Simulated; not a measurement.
# F12Ti2Ag2, PBE: a self-consistent calculation at fixed positions

Program: an electronic-structure code (development build), plane waves with its own PAW datasets. The cell is strained, with displaced atoms. It was generated, and needn't be a real material.

## Input

Lengths are in Å, energies in eV and positions fractional. Keys for the starting density, mixing and convergence are left out.

```yaml
crystal:
  lattice:
    - [5.217977, 3.222544, -4.806596]
    - [-2.394017, 4.761094, -0.034845]
    - [2.549356, 1.603154, 4.783119]
  atoms:
    - { symbol: F, position: [0.43035, 0.292593, 0.156733] }
    - { symbol: F, position: [0.924076, 0.780436, 0.647385] }
    - { symbol: F, position: [0.069709, 0.207398, 0.352995] }
    - { symbol: F, position: [0.565264, 0.718573, 0.838032] }
    - { symbol: Ti, position: [0.001637, 0.504025, 0.51025] }
    - { symbol: Ti, position: [0.505571, 0.997089, 0.997129] }
    - { symbol: F, position: [0.268155, 0.872017, 0.997552] }
    - { symbol: F, position: [0.768919, 0.371485, 0.497704] }
    - { symbol: F, position: [0.222172, 0.620996, 0.506024] }
    - { symbol: F, position: [0.72877, 0.119246, 0.998767] }
    - { symbol: F, position: [0.05881, 0.330658, 0.792662] }
    - { symbol: F, position: [0.576395, 0.839292, 0.296761] }
    - { symbol: F, position: [0.443447, 0.166485, 0.716388] }
    - { symbol: F, position: [0.939042, 0.671255, 0.20524] }
    - { symbol: Ag, position: [0.99651, 0.995926, 0.995102] }
    - { symbol: Ag, position: [0.50007, 0.502054, 0.496115] }
kpoints:
  mp_grid: { grid: [3, 4, 3], shift: [0.0, 0.0, 0.5] }
magnetization:
  spin_polarized: false
scf:
  occupations: { method: fermi_dirac }
  lower_state_search: "off"
hamiltonian:
  pseudopotentials: { kind: paw }
  xc: pbe
basis:
  ecutwfc: 420
```

## Result

- Free energy: -29887.4058 eV per cell, -1867.9629 eV per atom (its zero depends on the PAW datasets)
- Energy extrapolated to zero smearing: -29887.2350 eV per cell
- Valence electrons: 146
- k-points at the start of the run: 19
- Spin: not polarised

Electrons near each atom are the smooth valence density's integral over a sphere (radii in Å: F 0.96, Ti 1.40, Ag 1.40). The spheres may overlap, only waves up to 11 Å⁻¹ are summed, and the values aren't ionic charges.

| Atom | Electrons |
|---|---|
| F 1 | 6.68 |
| F 2 | 6.72 |
| F 3 | 6.68 |
| F 4 | 6.71 |
| Ti 5 | 12.42 |
| Ti 6 | 12.32 |
| F 7 | 6.66 |
| F 8 | 6.67 |
| F 9 | 6.70 |
| F 10 | 6.70 |
| F 11 | 6.73 |
| F 12 | 6.70 |
| F 13 | 6.73 |
| F 14 | 6.70 |
| Ag 15 | 17.78 |
| Ag 16 | 17.74 |

Long-wave Fourier components of the smooth valence density, as the integral over the cell of the density times exp(-iG·r), in electrons:

| h k l | d, Å | Re | Im |
|---|---|---|---|
| 1 0 0 | 7.727 | 0.36 | 1.60 |
| 0 0 1 | 5.614 | -0.55 | 1.41 |
| 0 1 0 | 5.308 | 0.49 | 1.18 |
| 1 0 -1 | 4.791 | 1.47 | -0.63 |
| 1 1 0 | 4.543 | 2.67 | 2.37 |
| 1 0 1 | 4.329 | 3.23 | 0.63 |
| 1 -1 0 | 4.224 | 5.28 | 0.85 |
| 0 1 1 | 3.963 | 57.4 | 0.30 |
| 2 0 0 | 3.864 | 54.3 | -1.41 |
| 0 1 -1 | 3.759 | 54.9 | -0.06 |
| 1 1 -1 | 3.562 | -0.57 | 1.78 |
| 1 -1 -1 | 3.551 | 0.20 | 2.01 |
| 1 1 1 | 3.503 | 1.51 | 0.31 |
| 2 0 -1 | 3.354 | 0.66 | -0.27 |

This state isn't known to be the ground state.
